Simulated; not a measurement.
# KRb4P3, r2SCAN: a self-consistent calculation at fixed positions

Program: an electronic-structure code (development build), plane waves with its own PAW datasets. The cell is a known structure type with other elements put in, at an estimated volume. It was generated, and needn't be a real material.

## Input

Lengths are in Å, energies in eV and positions fractional. Keys for the starting density, mixing and convergence are left out.

```yaml
crystal:
  lattice:
    - [4.920815, 0.0, 0.0]
    - [-2.460407, 4.261556, 0.0]
    - [-2.460407, 1.420519, 13.330837]
  atoms:
    - { symbol: K, position: [0.5, 0.5, 0.5] }
    - { symbol: Rb, position: [0.09027, 0.90973, 0.27081] }
    - { symbol: Rb, position: [0.90973, 0.09027, 0.72919] }
    - { symbol: Rb, position: [0.30177, 0.69823, 0.90531] }
    - { symbol: Rb, position: [0.69823, 0.30177, 0.09469] }
    - { symbol: P, position: [0.22904, 0.77096, 0.68712] }
    - { symbol: P, position: [0.77096, 0.22904, 0.31288] }
    - { symbol: P, position: [0.0, 0.0, 0.0] }
kpoints:
  mp_grid: { grid: [4, 4, 2], shift: [0.0, 0.0, 0.5] }
magnetization:
  spin_polarized: false
scf:
  occupations: { method: fermi_dirac, width: 0.0442 }
  lower_state_search: "off"
hamiltonian:
  pseudopotentials: { kind: paw }
  xc: r2scan
basis:
  ecutwfc: 500
```

## Result

- Free energy: -16928.6150 eV per cell, -2116.0769 eV per atom (its zero depends on the PAW datasets)
- Energy extrapolated to zero smearing: -16928.5559 eV per cell
- Valence electrons: 60
- k-points at the start of the run: 10
- Spin: not polarised

Electrons near each atom are the smooth valence density's integral over a sphere (radii in Å: K 1.40, Rb 1.40, P 1.39). The spheres may overlap, only waves up to 11 Å⁻¹ are summed, and the values aren't ionic charges.

| Atom | Electrons |
|---|---|
| K 1 | 7.80 |
| Rb 2 | 7.56 |
| Rb 3 | 7.56 |
| Rb 4 | 7.56 |
| Rb 5 | 7.56 |
| P 6 | 4.25 |
| P 7 | 4.25 |
| P 8 | 4.28 |

Long-wave Fourier components of the smooth valence density, as its integral over the cell times exp(-iG·r), in electrons:

| h k l | d, Å | Re | Im |
|---|---|---|---|
| 0 0 1 | 13.331 | 4.43 | 0.00 |
| 0 0 2 | 6.665 | -2.87 | 0.00 |
| 0 0 3 | 4.444 | 5.02 | 0.00 |
| 1 0 0 | 4.238 | 3.76 | 0.00 |
| 1 -1 -1 | 4.238 | 3.76 | 0.00 |
| 0 1 0 | 4.238 | 3.76 | 0.00 |
| 1 0 -1 | 4.168 | -0.85 | 0.00 |
| 1 -1 0 | 4.168 | -0.85 | 0.00 |
| 0 1 1 | 4.168 | -0.85 | 0.00 |
| 1 0 1 | 3.920 | 10.0 | 0.00 |
| 1 -1 -2 | 3.920 | 10.0 | 0.00 |
| 0 1 -1 | 3.920 | 10.0 | 0.00 |
| 1 -1 1 | 3.761 | -20.6 | 0.00 |
| 0 1 2 | 3.761 | -20.6 | 0.00 |

This state isn't known to be the ground state.
